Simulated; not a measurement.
# Zn2GaOsS4, r2SCAN with spin-orbit coupling: a self-consistent calculation at fixed positions

Program: an electronic-structure code (development build), plane waves with its own PAW datasets. The cell is a known structure type with other elements put in, at an estimated volume. It was generated, and needn't be a real material.

## Input

Lengths are in Å, energies in eV and positions fractional. Keys for the starting density, mixing and convergence are left out.

```yaml
crystal:
  lattice:
    - [0.0, 5.304926, 0.0]
    - [5.304926, 0.0, 0.0]
    - [2.652463, 2.652463, -5.236718]
  atoms:
    - { symbol: Zn, position: [0.75, 0.25, 0.5] }
    - { symbol: Zn, position: [0.25, 0.75, 0.5] }
    - { symbol: Ga, position: [0.0, 0.0, 0.0] }
    - { symbol: Os, position: [0.5, 0.5, 0.0] }
    - { symbol: S, position: [0.62745, 0.62745, 0.25288] }
    - { symbol: S, position: [0.37255, 0.88033, 0.74712] }
    - { symbol: S, position: [0.11967, 0.11967, 0.25288] }
    - { symbol: S, position: [0.88033, 0.37255, 0.74712] }
kpoints:
  mp_grid: { grid: [4, 4, 4], shift: [0.0, 0.0, 0.5] }
magnetization:
  noncollinear: true
  spin_orbit: true
scf:
  occupations: { method: fermi_dirac }
hamiltonian:
  pseudopotentials: { kind: paw_fr }
  xc: r2scan
basis:
  ecutwfc: 500
```

## Result

- Free energy: -25431.9806 eV per cell, -3178.9976 eV per atom (its zero depends on the PAW datasets)
- Energy extrapolated to zero smearing: -25431.8867 eV per cell
- Valence electrons: 77
- k-points at the start of the run: 11
- Spin: spinor wavefunctions, with every site's spin moment under 0.01 μB

Electrons near each atom are the smooth valence density's integral over a sphere (radii in Å: Zn 1.40, Ga 1.40, Os 1.40, S 1.32). The spheres may overlap, only waves up to 11 Å⁻¹ are summed, and the values aren't ionic charges.

| Atom | Electrons |
|---|---|
| Zn 1 | 11.69 |
| Zn 2 | 11.69 |
| Ga 3 | 12.49 |
| Os 4 | 15.07 |
| S 5 | 5.62 |
| S 6 | 5.62 |
| S 7 | 5.62 |
| S 8 | 5.62 |

Long-wave Fourier components of the smooth valence density, as its integral over the cell times exp(-iG·r), in electrons:

| h k l | d, Å | Re | Im |
|---|---|---|---|
| 0 0 1 | 5.237 | 3.15 | 0.00 |
| 0 1 0 | 4.732 | -1.39 | 0.00 |
| 0 1 1 | 4.732 | -1.39 | 0.00 |
| 1 0 0 | 4.732 | -1.39 | 0.00 |
| 1 0 1 | 4.732 | -1.39 | 0.00 |
| 1 1 1 | 3.751 | 2.36 | 0.00 |
| 1 -1 0 | 3.751 | 2.36 | 0.00 |
| 1 1 0 | 3.050 | 35.3 | -10.8 |
| 1 1 2 | 3.050 | 35.3 | 10.8 |
| 1 -1 1 | 3.050 | 35.3 | -10.8 |
| 1 -1 -1 | 3.050 | 35.3 | 10.8 |
| 0 1 2 | 2.916 | -0.15 | 0.00 |
| 0 1 -1 | 2.916 | -0.15 | 0.00 |
| 1 0 2 | 2.916 | -0.15 | 0.00 |

A later search on this cell and these settings reached a lower state, so the state above isn't the ground state.
